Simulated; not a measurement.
# N2Al2, r2SCAN: a self-consistent calculation at fixed positions

Program: an electronic-structure code (development build), plane waves with its own PAW datasets. The cell is a slab in vacuum. It was generated, and needn't be a real material.

## Input

Lengths are in Å, energies in eV and positions fractional. Keys for the starting density, mixing and convergence are left out.

```yaml
crystal:
  lattice:
    - [2.813949, 0.0, 0.0]
    - [1.294275, -2.433141, 0.0]
    - [0.0, 0.0, 15.156772]
  atoms:
    - { symbol: "N", position: [0.788594, 0.737603, 0.099755] }
    - { symbol: "N", position: [0.094689, 0.076267, 0.2628] }
    - { symbol: Al, position: [0.127557, 0.094669, 0.031432] }
    - { symbol: Al, position: [0.479547, 0.469045, 0.186004] }
kpoints:
  mp_grid: { grid: [7, 7, 1], shift: [0.5, 0.5, 0.0] }
magnetization:
  spin_polarized: false
scf:
  occupations: { method: fermi_dirac }
  lower_state_search: "off"
hamiltonian:
  pseudopotentials: { kind: paw }
  xc: r2scan
basis:
  ecutwfc: 500
```

## Result

- Free energy: -1849.9849 eV per cell, -462.4962 eV per atom (its zero depends on the PAW datasets)
- Energy extrapolated to zero smearing: -1849.9559 eV per cell
- Valence electrons: 16
- k-points at the start of the run: 25
- Spin: not polarised

Electrons near each atom are the smooth valence density's integral over a sphere (radii in Å: N 1.02, Al 1.40). The spheres may overlap, only waves up to 11 Å⁻¹ are summed, and the values aren't ionic charges.

| Atom | Electrons |
|---|---|
| N 1 | 5.28 |
| N 2 | 4.65 |
| Al 3 | 2.98 |
| Al 4 | 3.36 |

Long-wave Fourier components of the smooth valence density, as its integral over the cell times exp(-iG·r), in electrons:

| h k l | d, Å | Re | Im |
|---|---|---|---|
| 0 0 1 | 15.157 | 7.35 | -10.9 |
| 0 0 2 | 7.578 | -2.68 | -6.17 |
| 0 0 3 | 5.052 | -0.44 | -0.34 |
| 0 0 4 | 3.789 | 1.04 | -3.38 |
| 0 0 5 | 3.031 | -4.16 | -3.35 |
| 0 0 6 | 2.526 | -4.82 | 2.62 |
| 1 0 0 | 2.484 | 2.97 | 1.26 |
| 1 0 1 | 2.452 | 0.52 | -0.24 |
| 1 0 -1 | 2.452 | 0.29 | 4.98 |
| 0 1 0 | 2.433 | 2.15 | 1.60 |
| 0 1 1 | 2.402 | 0.06 | 0.17 |
| 0 1 -1 | 2.402 | -0.79 | 4.58 |
| 1 1 0 | 2.387 | -1.39 | -2.01 |
| 1 0 2 | 2.361 | 0.90 | 1.96 |

This state isn't known to be the ground state.
